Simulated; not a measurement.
# Zr2Cu2Bi2, HSE06: a self-consistent calculation at fixed positions

Program: an electronic-structure code (development build), plane waves with its own PAW datasets. The cell is a known structure type with other elements put in, at an estimated volume. It was generated, and needn't be a real material.

## Input

Lengths are in Å, energies in eV and positions fractional. Keys for the starting density, mixing and convergence are left out.

```yaml
crystal:
  lattice:
    - [4.45259, 0.0, 0.0]
    - [-2.226295, 3.856056, 0.0]
    - [0.0, 0.0, 7.743635]
  atoms:
    - { symbol: Zr, position: [0.0, 0.0, 0.0] }
    - { symbol: Zr, position: [0.0, 0.0, 0.5] }
    - { symbol: Cu, position: [0.3333, 0.6667, 0.25] }
    - { symbol: Cu, position: [0.6666, 0.3333, 0.75] }
    - { symbol: Bi, position: [0.3333, 0.6667, 0.75] }
    - { symbol: Bi, position: [0.6666, 0.3333, 0.25] }
kpoints:
  mp_grid: { grid: [3, 3, 2], shift: [0, 0, 0] }
magnetization:
  spin_polarized: false
scf:
  occupations: { method: fermi_dirac }
hamiltonian:
  pseudopotentials: { kind: paw }
  xc: hse06
basis:
  ecutwfc: 420
```

## Result

The hybrid ran on the mesh above. Its free energy and density were then corrected to a 5×5×3 mesh, by adding the change that a PBE run showed between the two meshes.

- Free energy: -46421.4698 eV per cell, -7736.9116 eV per atom (its zero depends on the PAW datasets)
- Valence electrons: 92
- k-points at the start of the run: 8
- Spin: not polarised

Electrons near each atom are the smooth valence density's integral over a sphere (radii in Å: Zr 1.40, Cu 1.40, Bi 1.40). The spheres may overlap, only waves up to 11 Å⁻¹ are summed, and the values aren't ionic charges.

| Atom | Electrons |
|---|---|
| Zr 1 | 9.80 |
| Zr 2 | 9.80 |
| Cu 3 | 18.66 |
| Cu 4 | 18.66 |
| Bi 5 | 13.06 |
| Bi 6 | 13.06 |

Long-wave Fourier components of the smooth valence density, as its integral over the cell times exp(-iG·r), in electrons:

| h k l | d, Å | Re | Im |
|---|---|---|---|
| 0 0 2 | 3.872 | -37.1 | 0.00 |
| 1 0 0 | 3.856 | -11.1 | -0.01 |
| 1 -1 0 | 3.856 | -11.1 | -0.01 |
| 0 1 0 | 3.856 | -11.1 | 0.00 |
| 1 0 1 | 3.452 | -11.1 | 0.00 |
| 1 0 -1 | 3.452 | 11.1 | 0.00 |
| 1 -1 1 | 3.452 | 11.1 | 0.00 |
| 1 -1 -1 | 3.452 | -11.1 | 0.00 |
| 0 1 1 | 3.452 | 11.1 | 0.00 |
| 0 1 -1 | 3.452 | -11.1 | 0.00 |
| 1 0 2 | 2.732 | 31.3 | 0.01 |
| 1 0 -2 | 2.732 | 31.3 | 0.01 |
| 1 -1 2 | 2.732 | 31.3 | 0.01 |
| 1 -1 -2 | 2.732 | 31.3 | 0.01 |

This state isn't known to be the ground state.
